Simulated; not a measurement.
# O4Au2K2Mo4, PBE: a self-consistent calculation at fixed positions

Program: an electronic-structure code (development build), plane waves with its own PAW datasets. The cell is a known structure type with other elements put in, then strained and with its atoms displaced. It was generated, and needn't be a real material.

## Input

Lengths are in Å, energies in eV and positions fractional. Keys for the starting density, mixing and convergence are left out.

```yaml
crystal:
  lattice:
    - [10.094687, -0.096799, 0.046603]
    - [-0.051646, 5.414754, 0.019599]
    - [0.018176, 0.014327, 3.901256]
  atoms:
    - { symbol: O, position: [0.143978, 0.680911, 0.978441] }
    - { symbol: O, position: [0.872949, 0.274164, 0.92629] }
    - { symbol: O, position: [0.646111, 0.811553, 0.479417] }
    - { symbol: O, position: [0.37205, 0.2125, 0.530096] }
    - { symbol: Au, position: [0.997942, 0.009404, 0.014838] }
    - { symbol: Au, position: [0.487813, 0.521955, 0.514852] }
    - { symbol: K, position: [0.009274, 0.465191, 0.543131] }
    - { symbol: K, position: [0.474128, 0.999289, 0.033002] }
    - { symbol: Mo, position: [0.246312, 0.421685, 0.012857] }
    - { symbol: Mo, position: [0.744019, 0.604617, 0.000704] }
    - { symbol: Mo, position: [0.772604, 0.136767, 0.49325] }
    - { symbol: Mo, position: [0.236866, 0.903751, 0.509968] }
kpoints:
  mp_grid: { grid: [2, 4, 5], shift: [0.5, 0.5, 0.5] }
magnetization:
  spin_polarized: false
scf:
  occupations: { method: fermi_dirac }
  lower_state_search: "off"
hamiltonian:
  pseudopotentials: { kind: paw }
  xc: pbe
basis:
  ecutwfc: 420
```

## Result

- Free energy: -51453.8995 eV per cell, -4287.8250 eV per atom (its zero depends on the PAW datasets)
- Energy extrapolated to zero smearing: -51453.6883 eV per cell
- Valence electrons: 136
- k-points at the start of the run: 20
- Spin: not polarised

Electrons near each atom are the smooth valence density's integral over a sphere (radii in Å: O 0.95, Au 1.40, K 1.40, Mo 1.40). The spheres may overlap, only waves up to 11 Å⁻¹ are summed, and the values aren't ionic charges.

| Atom | Electrons |
|---|---|
| O 1 | 5.74 |
| O 2 | 5.69 |
| O 3 | 5.53 |
| O 4 | 5.61 |
| Au 5 | 17.92 |
| Au 6 | 17.83 |
| K 7 | 8.11 |
| K 8 | 8.00 |
| Mo 9 | 12.79 |
| Mo 10 | 12.14 |
| Mo 11 | 12.32 |
| Mo 12 | 12.27 |

Long-wave Fourier components of the smooth valence density, as its integral over the cell times exp(-iG·r), in electrons:

| h k l | d, Å | Re | Im |
|---|---|---|---|
| 1 0 0 | 10.093 | 2.97 | -3.07 |
| 0 1 0 | 5.414 | -1.75 | -1.53 |
| 2 0 0 | 5.046 | -1.31 | 4.51 |
| 1 -1 0 | 4.809 | 12.7 | 7.27 |
| 1 1 0 | 4.733 | 17.6 | -4.15 |
| 0 0 1 | 3.901 | -0.52 | 2.96 |
| 2 -1 0 | 3.727 | -18.1 | 4.71 |
| 2 1 0 | 3.657 | 22.6 | 0.97 |
| 1 0 1 | 3.650 | 26.0 | 1.51 |
| 1 0 -1 | 3.627 | 25.1 | -2.27 |
| 3 0 0 | 3.364 | -4.24 | -5.58 |
| 0 1 1 | 3.176 | 5.82 | -2.90 |
| 0 1 -1 | 3.154 | 1.58 | 6.16 |
| 2 0 1 | 3.100 | -2.47 | -0.89 |

This state isn't known to be the ground state.
